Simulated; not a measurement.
# C2H4I2, BLYP: a self-consistent calculation at fixed positions

Program: an electronic-structure code (development build), plane waves with its own PAW datasets. The system is an isolated atom, molecule or cluster in a periodic box.

## Input

Lengths are in Å, energies in eV and positions fractional. Keys for the starting density, mixing and convergence are left out.

```yaml
crystal:
  lattice:
    - [12.478152, 0.0, 0.0]
    - [0.0, 11.703074, 0.0]
    - [0.0, 0.0, 12.305084]
  atoms:
    - { symbol: C, position: [0.421927548, 0.521043932, 0.539655976] }
    - { symbol: C, position: [0.535005364, 0.546217756, 0.550580751] }
    - { symbol: H, position: [0.401508754, 0.441566708, 0.579008105] }
    - { symbol: H, position: [0.369084462, 0.587721097, 0.577165932] }
    - { symbol: I, position: [0.370472472, 0.510312278, 0.37427554] }
    - { symbol: H, position: [0.557955687, 0.606471585, 0.482827363] }
    - { symbol: I, position: [0.630915538, 0.393528415, 0.540857615] }
    - { symbol: H, position: [0.542267563, 0.595378534, 0.62572446] }
kpoints:
  mp_grid: { grid: [1, 1, 1], shift: [0.0, 0.0, 0.0] }
magnetization:
  spin_polarized: false
scf:
  occupations: { method: fermi_dirac }
  lower_state_search: "off"
hamiltonian:
  pseudopotentials: { kind: paw }
  xc: blyp
basis:
  ecutwfc: 420
```

## Result

- Free energy: -15628.5672 eV per cell, -1953.5709 eV per atom (its zero depends on the PAW datasets)
- Energy extrapolated to zero smearing: -15628.5672 eV per cell
- Valence electrons: 46
- k-points at the start of the run: 1
- Spin: not polarised

Electrons near each atom are the smooth valence density's integral over a sphere (radii in Å: C 1.06, H 0.66, I 1.40). The spheres may overlap, only waves up to 11 Å⁻¹ are summed, and the values aren't ionic charges.

| Atom | Electrons |
|---|---|
| C 1 | 4.51 |
| C 2 | 4.47 |
| H 3 | 0.90 |
| H 4 | 0.84 |
| I 5 | 15.13 |
| H 6 | 0.83 |
| I 7 | 15.11 |
| H 8 | 0.87 |

Long-wave Fourier components of the smooth valence density, as its integral over the cell times exp(-iG·r), in electrons:

| h k l | d, Å | Re | Im |
|---|---|---|---|
| 1 0 0 | 12.478 | -32.8 | -1.52 |
| 0 0 1 | 12.305 | -38.1 | -3.97 |
| 0 1 0 | 11.703 | -39.9 | -6.26 |
| 1 0 1 | 8.762 | 16.8 | 0.33 |
| 1 0 -1 | 8.762 | 38.0 | -3.49 |
| 1 1 0 | 8.536 | 36.3 | 7.35 |
| 1 -1 0 | 8.536 | 20.8 | 0.42 |
| 0 1 1 | 8.480 | 35.1 | 11.0 |
| 0 1 -1 | 8.480 | 30.3 | 1.39 |
| 1 1 1 | 7.014 | -22.5 | -5.59 |
| 1 1 -1 | 7.014 | -38.8 | -2.92 |
| 1 -1 1 | 7.014 | -5.66 | -1.02 |
| 1 -1 -1 | 7.014 | -27.6 | 6.54 |
| 2 0 0 | 6.239 | 4.81 | 2.07 |

This state isn't known to be the ground state.
